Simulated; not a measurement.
# Ir2Mn4O8, PBE: a self-consistent calculation at fixed positions

Program: an electronic-structure code (development build), plane waves with its own PAW datasets. The cell is a known structure type with other elements put in, at an estimated volume. It was generated, and needn't be a real material.

## Input

Lengths are in Å, energies in eV and positions fractional. Keys for the starting density, mixing and convergence are left out.

```yaml
crystal:
  lattice:
    - [0.0, 5.74105619, 0.0]
    - [5.74105619, 0.0, 0.0]
    - [2.87052809, 2.87052809, -4.65339277]
  atoms:
    - { symbol: Ir, position: [0.0, 0.0, 0.0], spin: 1.0 }
    - { symbol: Ir, position: [0.75, 0.25, 0.5], spin: 1.0 }
    - { symbol: Mn, position: [0.875, 0.625, 0.75], spin: -4.5 }
    - { symbol: Mn, position: [0.375, 0.625, 0.25], spin: -4.5 }
    - { symbol: Mn, position: [0.375, 0.625, 0.75], spin: -4.5 }
    - { symbol: Mn, position: [0.375, 0.125, 0.25], spin: -4.5 }
    - { symbol: O, position: [0.624, 0.377, 0.246] }
    - { symbol: O, position: [0.127, 0.38, 0.746] }
    - { symbol: O, position: [0.13, 0.377, 0.246] }
    - { symbol: O, position: [0.127, 0.874, 0.746] }
    - { symbol: O, position: [0.126, 0.873, 0.254] }
    - { symbol: O, position: [0.623, 0.376, 0.754] }
    - { symbol: O, position: [0.62, 0.873, 0.254] }
    - { symbol: O, position: [0.623, 0.87, 0.754] }
kpoints:
  mp_grid: { grid: [4, 4, 4], shift: [0.0, 0.0, 0.5] }
magnetization:
  spin_polarized: true
scf:
  occupations: { method: gaussian, width: 0.0107 }
hamiltonian:
  pseudopotentials: { kind: paw }
  xc: pbe
basis:
  ecutwfc: 420
```

## Result

- Free energy: -43996.0805 eV per cell, -3142.5772 eV per atom (its zero depends on the PAW datasets)
- Energy extrapolated to zero smearing: -43996.0803 eV per cell
- Valence electrons: 142
- k-points at the start of the run: 32 (the crystal's symmetry wasn't imposed)
- Spin: collinear
- Total spin moment of the cell: about -12.8 μB

Electrons near each atom are the smooth valence density's integral over a sphere (radii in Å: Ir 1.40, Mn 1.40, O 0.95). The spheres may overlap, only waves up to 11 Å⁻¹ are summed, and the values aren't ionic charges. The spin moments are the program's own, from other spheres that don't overlap.

| Atom | Electrons | Spin moment, μB |
|---|---|---|
| Ir 1 | 16.82 | 0.53 |
| Ir 2 | 16.82 | 0.53 |
| Mn 3 | 14.69 | -3.24 |
| Mn 4 | 14.69 | -3.24 |
| Mn 5 | 14.69 | -3.24 |
| Mn 6 | 14.69 | -3.24 |
| O 7 | 5.77 | 0.03 |
| O 8 | 5.77 | 0.03 |
| O 9 | 5.77 | 0.03 |
| O 10 | 5.77 | 0.03 |
| O 11 | 5.77 | 0.03 |
| O 12 | 5.77 | 0.03 |
| O 13 | 5.77 | 0.03 |
| O 14 | 5.77 | 0.03 |

Long-wave Fourier components of the smooth valence density, as its integral over the cell times exp(-iG·r), in electrons:

| h k l | d, Å | Re | Im |
|---|---|---|---|
| 0 1 0 | 4.886 | -4.94 | 4.94 |
| 1 0 0 | 4.886 | -4.94 | -4.94 |
| 0 1 1 | 4.886 | -4.94 | -4.94 |
| 1 0 1 | 4.886 | -4.94 | 4.94 |
| 1 1 0 | 3.059 | 20.1 | 0.00 |
| 1 -1 1 | 3.059 | 20.1 | 0.00 |
| 1 -1 -1 | 3.059 | 20.1 | 0.00 |
| 1 1 2 | 3.059 | 20.1 | 0.00 |
| 0 2 1 | 2.870 | 18.8 | 0.00 |
| 2 0 1 | 2.870 | 18.8 | 0.00 |
| 0 1 -1 | 2.729 | 22.5 | 22.5 |
| 1 0 -1 | 2.729 | 22.5 | -22.5 |
| 0 1 2 | 2.729 | 22.5 | -22.5 |
| 1 0 2 | 2.729 | 22.5 | 22.5 |

This state isn't known to be the ground state.
